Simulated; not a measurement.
# Ba2O6TbSb, PBE: a self-consistent calculation at fixed positions

Program: an electronic-structure code (development build), plane waves with its own PAW datasets. The cell is strained, with displaced atoms. It was generated, and needn't be a real material.

## Input

Lengths are in Å, energies in eV and positions fractional. Keys for the starting density, mixing and convergence are left out.

```yaml
crystal:
  lattice:
    - [0.002183, 4.217416, 4.281762]
    - [4.229334, 0.023554, 4.260391]
    - [4.301124, 4.267836, -0.048236]
  atoms:
    - { symbol: Ba, position: [0.246957, 0.254097, 0.251515] }
    - { symbol: Ba, position: [0.716298, 0.751528, 0.754611] }
    - { symbol: O, position: [0.73547, 0.240982, 0.257724] }
    - { symbol: O, position: [0.255898, 0.746886, 0.24379] }
    - { symbol: O, position: [0.255863, 0.742508, 0.763858] }
    - { symbol: O, position: [0.772238, 0.255006, 0.739206] }
    - { symbol: O, position: [0.23745, 0.242196, 0.764574] }
    - { symbol: O, position: [0.768894, 0.734216, 0.240973] }
    - { symbol: Tb, position: [0.490971, 0.511394, 0.498383] }
    - { symbol: Sb, position: [9.6e-05, 0.004, 0.018113] }
kpoints:
  mp_grid: { grid: [4, 4, 4], shift: [0.5, 0.5, 0.0] }
magnetization:
  spin_polarized: false
scf:
  occupations: { method: fermi_dirac }
  lower_state_search: "off"
hamiltonian:
  pseudopotentials: { kind: paw }
  xc: pbe
basis:
  ecutwfc: 420
```

## Result

- Free energy: -31736.5965 eV per cell, -3173.6596 eV per atom (its zero depends on the PAW datasets)
- Energy extrapolated to zero smearing: -31736.1830 eV per cell
- Valence electrons: 90
- k-points at the start of the run: 32
- Spin: not polarised

Electrons near each atom are the smooth valence density's integral over a sphere (radii in Å: Ba 1.40, O 0.95, Tb 1.40, Sb 1.40). The spheres may overlap, only waves up to 11 Å⁻¹ are summed, and the values aren't ionic charges.

| Atom | Electrons |
|---|---|
| Ba 1 | 7.36 |
| Ba 2 | 7.36 |
| O 3 | 5.69 |
| O 4 | 5.72 |
| O 5 | 5.65 |
| O 6 | 5.63 |
| O 7 | 5.67 |
| O 8 | 5.65 |
| Tb 9 | 17.35 |
| Sb 10 | 13.40 |

Long-wave Fourier components of the smooth valence density, as its integral over the cell times exp(-iG·r), in electrons:

| h k l | d, Å | Re | Im |
|---|---|---|---|
| 0 0 1 | 4.988 | -2.67 | -1.45 |
| 1 1 1 | 4.914 | -0.84 | -1.40 |
| 1 0 0 | 4.910 | -3.83 | -1.08 |
| 0 1 0 | 4.878 | -4.17 | 0.78 |
| 1 1 0 | 4.295 | 24.8 | -2.34 |
| 0 1 1 | 4.263 | 24.6 | -0.69 |
| 1 0 1 | 4.230 | 24.7 | -1.80 |
| 1 0 -1 | 3.050 | 18.4 | 0.35 |
| 1 1 2 | 3.029 | 18.0 | -1.16 |
| 0 1 -1 | 3.023 | 18.2 | 0.63 |
| 2 1 1 | 3.005 | 17.8 | 2.06 |
| 1 2 1 | 3.001 | 18.0 | -3.92 |
| 1 -1 0 | 2.977 | 17.7 | 2.73 |
| 1 1 -1 | 2.605 | -5.51 | 0.87 |

This state isn't known to be the ground state.
